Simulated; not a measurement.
# ZnK4As2, a composed functional: a self-consistent calculation at fixed positions

Program: an electronic-structure code (development build), plane waves with its own PAW datasets. The cell is a known structure type with other elements put in, then strained and with its atoms displaced. It was generated, and needn't be a real material.

## Input

Lengths are in Å, energies in eV and positions fractional. Keys for the starting density, mixing and convergence are left out.

```yaml
crystal:
  lattice:
    - [2.89401, 4.988003, 0.015946]
    - [-2.917438, 5.001529, 0.028986]
    - [-0.01193, -3.290568, 8.777656]
  atoms:
    - { symbol: Zn, position: [0.048943, 0.963458, 0.026292] }
    - { symbol: K, position: [0.386977, 0.335059, 0.124189] }
    - { symbol: K, position: [0.63235, 0.586274, 0.887546] }
    - { symbol: As, position: [0.132879, 0.052763, 0.252051] }
    - { symbol: As, position: [0.966511, 0.919339, 0.772077] }
    - { symbol: K, position: [0.171666, 0.189105, 0.625919] }
    - { symbol: K, position: [0.812471, 0.801356, 0.36434] }
kpoints:
  mp_grid: { grid: [3, 3, 1], shift: [0, 0, 0] }
magnetization:
  spin_polarized: false
scf:
  occupations: { method: cold, width: 0.0979 }
hamiltonian:
  pseudopotentials: { kind: paw }
  xc:
    exchange: pbe
    correlation: pbe
    exx: { coeff: 0.475, omega: 0.205 }
basis:
  ecutwfc: 420
```

## Result

The hybrid ran on the mesh above. Its free energy and density were then corrected to a 4×4×2 mesh, by adding the change that a PBE run showed between the two meshes.

- Free energy: -19196.2262 eV per cell, -2742.3180 eV per atom (its zero depends on the PAW datasets)
- Valence electrons: 78
- k-points at the start of the run: 5
- Spin: not polarised

Electrons near each atom are the smooth valence density's integral over a sphere (radii in Å: Zn 1.40, K 1.40, As 1.40). The spheres may overlap, only waves up to 11 Å⁻¹ are summed, and the values aren't ionic charges.

| Atom | Electrons |
|---|---|
| Zn 1 | 11.89 |
| K 2 | 7.83 |
| K 3 | 7.84 |
| As 4 | 14.39 |
| As 5 | 14.09 |
| K 6 | 7.84 |
| K 7 | 7.82 |

Long-wave Fourier components of the smooth valence density, as its integral over the cell times exp(-iG·r), in electrons:

| h k l | d, Å | Re | Im |
|---|---|---|---|
| 0 0 1 | 8.792 | 13.9 | -2.73 |
| 0 1 0 | 4.952 | 29.2 | 2.20 |
| 1 0 0 | 4.926 | 27.4 | -9.21 |
| 1 1 -1 | 4.899 | 22.4 | -4.41 |
| 0 1 -1 | 4.689 | 8.13 | 5.68 |
| 1 0 -1 | 4.685 | 10.2 | -4.95 |
| 1 1 0 | 4.685 | 15.5 | -4.90 |
| 0 0 2 | 4.396 | -15.2 | 0.43 |
| 0 1 1 | 4.017 | -5.30 | -1.79 |
| 1 0 1 | 3.992 | -9.06 | 1.22 |
| 1 1 -2 | 3.964 | -4.73 | 0.24 |
| 1 1 1 | 3.643 | 11.9 | 5.36 |
| 1 0 -2 | 3.633 | 8.99 | 3.08 |
| 0 1 -2 | 3.627 | 6.82 | 2.35 |

This state isn't known to be the ground state.
